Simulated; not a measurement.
# Bi2Pd4O8Li2, PBE: a self-consistent calculation at fixed positions

Program: an electronic-structure code (development build), plane waves with its own PAW datasets. The cell is strained, with displaced atoms. It was generated, and needn't be a real material.

## Input

Lengths are in Å, energies in eV and positions fractional. Keys for the starting density, mixing and convergence are left out.

```yaml
crystal:
  lattice:
    - [6.798718, 0.097004, 0.086976]
    - [0.097004, 6.714529, 0.133115]
    - [0.054818, 0.083898, 4.142937]
  atoms:
    - { symbol: Bi, position: [0.257354, 0.24829, 0.440447] }
    - { symbol: Bi, position: [0.739357, 0.72414, 0.495411] }
    - { symbol: Pd, position: [0.001758, 0.974402, 0.964823] }
    - { symbol: Pd, position: [0.513875, 0.002989, 0.953169] }
    - { symbol: Pd, position: [0.493442, 0.536264, 0.016772] }
    - { symbol: Pd, position: [0.970618, 0.488798, 0.021918] }
    - { symbol: O, position: [0.269218, 0.970599, 0.231646] }
    - { symbol: O, position: [0.508494, 0.231451, 0.252425] }
    - { symbol: O, position: [0.238981, 0.49838, 0.263476] }
    - { symbol: O, position: [0.972107, 0.245474, 0.235327] }
    - { symbol: O, position: [0.732576, 0.007817, 0.782004] }
    - { symbol: O, position: [0.034844, 0.767582, 0.788401] }
    - { symbol: O, position: [0.767665, 0.475886, 0.767513] }
    - { symbol: O, position: [0.490127, 0.750444, 0.716998] }
    - { symbol: Li, position: [0.773483, 0.246067, 0.444375] }
    - { symbol: Li, position: [0.252905, 0.712055, 0.524057] }
kpoints:
  mp_grid: { grid: [3, 3, 4], shift: [0.5, 0.5, 0.0] }
magnetization:
  spin_polarized: false
scf:
  occupations: { method: fermi_dirac }
  lower_state_search: "off"
hamiltonian:
  pseudopotentials: { kind: paw }
  xc: pbe
basis:
  ecutwfc: 420
```

## Result

- Free energy: -57617.8269 eV per cell, -3601.1142 eV per atom (its zero depends on the PAW datasets)
- Energy extrapolated to zero smearing: -57617.7739 eV per cell
- Valence electrons: 156
- k-points at the start of the run: 19
- Spin: not polarised

Electrons near each atom are the smooth valence density's integral over a sphere (radii in Å: Bi 1.40, Pd 1.40, O 0.95, Li 1.40). The spheres may overlap, only waves up to 11 Å⁻¹ are summed, and the values aren't ionic charges.

| Atom | Electrons |
|---|---|
| Bi 1 | 13.88 |
| Bi 2 | 13.34 |
| Pd 3 | 18.44 |
| Pd 4 | 18.57 |
| Pd 5 | 17.75 |
| Pd 6 | 18.29 |
| O 7 | 5.71 |
| O 8 | 5.84 |
| O 9 | 5.93 |
| O 10 | 5.87 |
| O 11 | 6.00 |
| O 12 | 6.01 |
| O 13 | 5.89 |
| O 14 | 5.92 |
| Li 15 | 4.54 |
| Li 16 | 4.19 |

Long-wave Fourier components of the smooth valence density, as its integral over the cell times exp(-iG·r), in electrons:

| h k l | d, Å | Re | Im |
|---|---|---|---|
| 1 0 0 | 6.795 | -1.77 | 3.15 |
| 0 1 0 | 6.708 | -0.75 | 4.39 |
| 1 1 0 | 4.842 | -14.7 | -4.92 |
| 1 -1 0 | 4.709 | 10.1 | 0.40 |
| 0 0 1 | 4.139 | 33.0 | -1.21 |
| 0 1 1 | 3.587 | -18.6 | 12.6 |
| 1 0 1 | 3.575 | -15.4 | 2.56 |
| 1 0 -1 | 3.496 | 21.5 | 4.56 |
| 0 1 -1 | 3.462 | 23.7 | -6.33 |
| 2 0 0 | 3.397 | 27.4 | 3.67 |
| 0 2 0 | 3.354 | 26.7 | -1.89 |
| 1 1 1 | 3.221 | 12.0 | 3.59 |
| 1 -1 -1 | 3.125 | -13.1 | 1.89 |
| 1 -1 1 | 3.093 | -12.3 | -3.79 |

This state isn't known to be the ground state.
